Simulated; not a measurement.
# CeSe2Rb, r2SCAN: a self-consistent calculation at fixed positions

Program: an electronic-structure code (development build), plane waves with its own PAW datasets. The cell is a known structure type with other elements put in, then strained and with its atoms displaced. It was generated, and needn't be a real material.

## Input

Lengths are in Å, energies in eV and positions fractional. Keys for the starting density, mixing and convergence are left out.

```yaml
crystal:
  lattice:
    - [2.21205, 3.785645, 0.034344]
    - [-2.18654, 3.770917, 0.046961]
    - [-0.03112, -2.434704, 7.830406]
  atoms:
    - { symbol: Ce, position: [0.50149, 0.500497, 0.491527] }
    - { symbol: Se, position: [0.201486, 0.219549, 0.688425] }
    - { symbol: Se, position: [0.756578, 0.734847, 0.258849] }
    - { symbol: Rb, position: [0.999233, 0.965659, 0.022113] }
kpoints:
  mp_grid: { grid: [5, 5, 3], shift: [0.5, 0.0, 0.0] }
magnetization:
  spin_polarized: false
scf:
  occupations: { method: fermi_dirac }
  lower_state_search: standard
hamiltonian:
  pseudopotentials: { kind: paw }
  xc: r2scan
basis:
  ecutwfc: 500
```

## Result

- Free energy: -20831.2381 eV per cell, -5207.8095 eV per atom (its zero depends on the PAW datasets)
- Energy extrapolated to zero smearing: -20831.1030 eV per cell
- Valence electrons: 53
- k-points at the start of the run: 38
- Spin: not polarised

Electrons near each atom are the smooth valence density's integral over a sphere (radii in Å: Ce 1.40, Se 1.40, Rb 1.40). The spheres may overlap, only waves up to 11 Å⁻¹ are summed, and the values aren't ionic charges.

| Atom | Electrons |
|---|---|
| Ce 1 | 9.21 |
| Se 2 | 15.12 |
| Se 3 | 15.13 |
| Rb 4 | 7.51 |

Long-wave Fourier components of the smooth valence density, as its integral over the cell times exp(-iG·r), in electrons:

| h k l | d, Å | Re | Im |
|---|---|---|---|
| 0 0 1 | 7.856 | -8.93 | -2.73 |
| 0 0 2 | 3.928 | -9.99 | -8.30 |
| 1 0 0 | 3.767 | 3.43 | 0.68 |
| 0 1 0 | 3.751 | 0.22 | 1.36 |
| 1 1 -1 | 3.717 | -1.14 | 2.24 |
| 1 0 -1 | 3.621 | -13.4 | 1.18 |
| 1 1 0 | 3.620 | -12.0 | -5.46 |
| 0 1 -1 | 3.591 | -13.4 | 1.97 |
| 0 1 1 | 3.211 | 30.6 | 7.35 |
| 1 0 1 | 3.209 | 29.8 | 5.84 |
| 1 1 -2 | 3.150 | 30.9 | 0.27 |
| 1 1 1 | 2.979 | 8.05 | 4.19 |
| 1 0 -2 | 2.956 | 5.19 | 0.49 |
| 0 1 -2 | 2.931 | 7.36 | 0.83 |

This state isn't known to be the ground state.
